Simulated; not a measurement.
# Mo2InO8Rb, PBE with spin-orbit coupling: a self-consistent calculation at fixed positions

Program: an electronic-structure code (development build), plane waves with its own PAW datasets. The cell is strained, with displaced atoms. It was generated, and needn't be a real material.

## Input

Lengths are in Å, energies in eV and positions fractional. Keys for the starting density, mixing and convergence are left out.

```yaml
crystal:
  lattice:
    - [5.864503, -0.012708, 0.045428]
    - [-2.943257, 5.00117, -0.065324]
    - [0.059532, -0.064477, 7.579384]
  atoms:
    - { symbol: Mo, position: [0.327365, 0.668193, 0.241285] }
    - { symbol: Mo, position: [0.667425, 0.336327, 0.76232] }
    - { symbol: In, position: [0.001332, 0.99899, 0.003476] }
    - { symbol: O, position: [0.33729, 0.670641, 0.490697] }
    - { symbol: O, position: [0.669953, 0.331106, 0.500636] }
    - { symbol: Rb, position: [0.000734, 0.007221, 0.502846] }
    - { symbol: O, position: [0.157468, 0.30156, 0.16793] }
    - { symbol: O, position: [0.694687, 0.850429, 0.172994] }
    - { symbol: O, position: [0.149842, 0.846079, 0.172481] }
    - { symbol: O, position: [0.305937, 0.147275, 0.824713] }
    - { symbol: O, position: [0.848522, 0.696371, 0.819753] }
    - { symbol: O, position: [0.847223, 0.14522, 0.826327] }
kpoints:
  mp_grid: { grid: [4, 4, 3], shift: [0.0, 0.5, 0.5] }
magnetization:
  noncollinear: true
  spin_orbit: true
scf:
  occupations: { method: cold, width: 0.0257 }
hamiltonian:
  pseudopotentials: { kind: paw_fr }
  xc: pbe
basis:
  ecutwfc: 420
```

## Result

- Free energy: -23321.6616 eV per cell, -1943.4718 eV per atom (its zero depends on the PAW datasets)
- Energy extrapolated to zero smearing: -23321.6616 eV per cell
- Valence electrons: 98
- k-points at the start of the run: 24
- Spin: spinor wavefunctions, with every site's spin moment under 0.01 μB

Electrons near each atom are the smooth valence density's integral over a sphere (radii in Å: Mo 1.40, In 1.40, O 0.95, Rb 1.40). The spheres may overlap, only waves up to 11 Å⁻¹ are summed, and the values aren't ionic charges.

| Atom | Electrons |
|---|---|
| Mo 1 | 13.15 |
| Mo 2 | 13.11 |
| In 3 | 12.24 |
| O 4 | 5.51 |
| O 5 | 5.45 |
| Rb 6 | 7.48 |
| O 7 | 5.71 |
| O 8 | 5.67 |
| O 9 | 5.69 |
| O 10 | 5.68 |
| O 11 | 5.71 |
| O 12 | 5.64 |

Long-wave Fourier components of the smooth valence density, as its integral over the cell times exp(-iG·r), in electrons:

| h k l | d, Å | Re | Im |
|---|---|---|---|
| 0 0 1 | 7.578 | 9.77 | -0.18 |
| 1 -1 0 | 5.066 | 9.26 | -0.25 |
| 1 0 0 | 5.048 | 9.75 | -0.18 |
| 0 1 0 | 4.994 | 10.1 | 0.11 |
| 1 -1 1 | 4.255 | 35.7 | 0.17 |
| 1 0 1 | 4.210 | -11.7 | -0.36 |
| 0 1 -1 | 4.203 | -11.1 | -0.03 |
| 1 0 -1 | 4.192 | 35.7 | -0.24 |
| 1 -1 -1 | 4.169 | -11.0 | -0.91 |
| 0 1 1 | 4.138 | 35.1 | -0.06 |
| 0 0 2 | 3.789 | -11.2 | -0.21 |
| 1 -1 2 | 3.067 | 16.9 | -0.31 |
| 0 1 -2 | 3.044 | 4.47 | -0.12 |
| 1 0 2 | 3.037 | 3.99 | -1.31 |

This state isn't known to be the ground state.
